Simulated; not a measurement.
# Cu2Ge2Ce2, r2SCAN: a self-consistent calculation at fixed positions

Program: an electronic-structure code (development build), plane waves with its own PAW datasets. The cell is strained, with displaced atoms. It was generated, and needn't be a real material.

## Input

Lengths are in Å, energies in eV and positions fractional. Keys for the starting density, mixing and convergence are left out.

```yaml
crystal:
  lattice:
    - [2.152118, 3.672815, -0.00585]
    - [-2.24267, 3.725096, 0.028823]
    - [-0.063826, 0.024414, 7.965185]
  atoms:
    - { symbol: Cu, position: [0.311971, 0.285266, 0.293252] }
    - { symbol: Cu, position: [0.661479, 0.663692, 0.766304] }
    - { symbol: Ge, position: [0.342344, 0.256096, 0.778489] }
    - { symbol: Ge, position: [0.637438, 0.696006, 0.257621] }
    - { symbol: Ce, position: [0.996022, 0.044299, 0.992328] }
    - { symbol: Ce, position: [0.922914, 0.02222, 0.510483] }
kpoints:
  mp_grid: { grid: [5, 5, 3], shift: [0.5, 0.5, 0.5] }
magnetization:
  spin_polarized: false
scf:
  occupations: { method: cold, width: 0.0183 }
  lower_state_search: "off"
hamiltonian:
  pseudopotentials: { kind: paw }
  xc: r2scan
basis:
  ecutwfc: 500
```

## Result

- Free energy: -35050.0275 eV per cell, -5841.6712 eV per atom (its zero depends on the PAW datasets)
- Energy extrapolated to zero smearing: -35050.0277 eV per cell
- Valence electrons: 90
- k-points at the start of the run: 38
- Spin: not polarised

Electrons near each atom are the smooth valence density's integral over a sphere (radii in Å: Cu 1.40, Ge 1.40, Ce 1.40). The spheres may overlap, only waves up to 11 Å⁻¹ are summed, and the values aren't ionic charges.

| Atom | Electrons |
|---|---|
| Cu 1 | 18.66 |
| Cu 2 | 18.69 |
| Ge 3 | 13.27 |
| Ge 4 | 13.08 |
| Ce 5 | 9.32 |
| Ce 6 | 9.26 |

Long-wave Fourier components of the smooth valence density, as its integral over the cell times exp(-iG·r), in electrons:

| h k l | d, Å | Re | Im |
|---|---|---|---|
| 0 0 1 | 7.964 | -1.30 | 1.54 |
| 0 0 2 | 3.982 | -38.0 | 16.5 |
| 0 1 0 | 3.818 | -3.45 | -5.27 |
| 1 0 0 | 3.738 | -15.9 | 0.99 |
| 1 1 0 | 3.698 | -22.9 | -7.63 |
| 0 1 1 | 3.465 | -7.24 | 1.40 |
| 0 1 -1 | 3.420 | 7.32 | 3.25 |
| 1 0 -1 | 3.397 | 11.0 | 1.53 |
| 1 0 1 | 3.370 | -9.68 | 0.14 |
| 1 1 1 | 3.362 | 8.64 | -2.87 |
| 1 1 -1 | 3.347 | -5.56 | -8.05 |
| 0 1 2 | 2.779 | 27.8 | -5.27 |
| 1 0 -2 | 2.740 | 22.9 | 8.09 |
| 0 1 -2 | 2.733 | 13.2 | 1.92 |

This state isn't known to be the ground state.
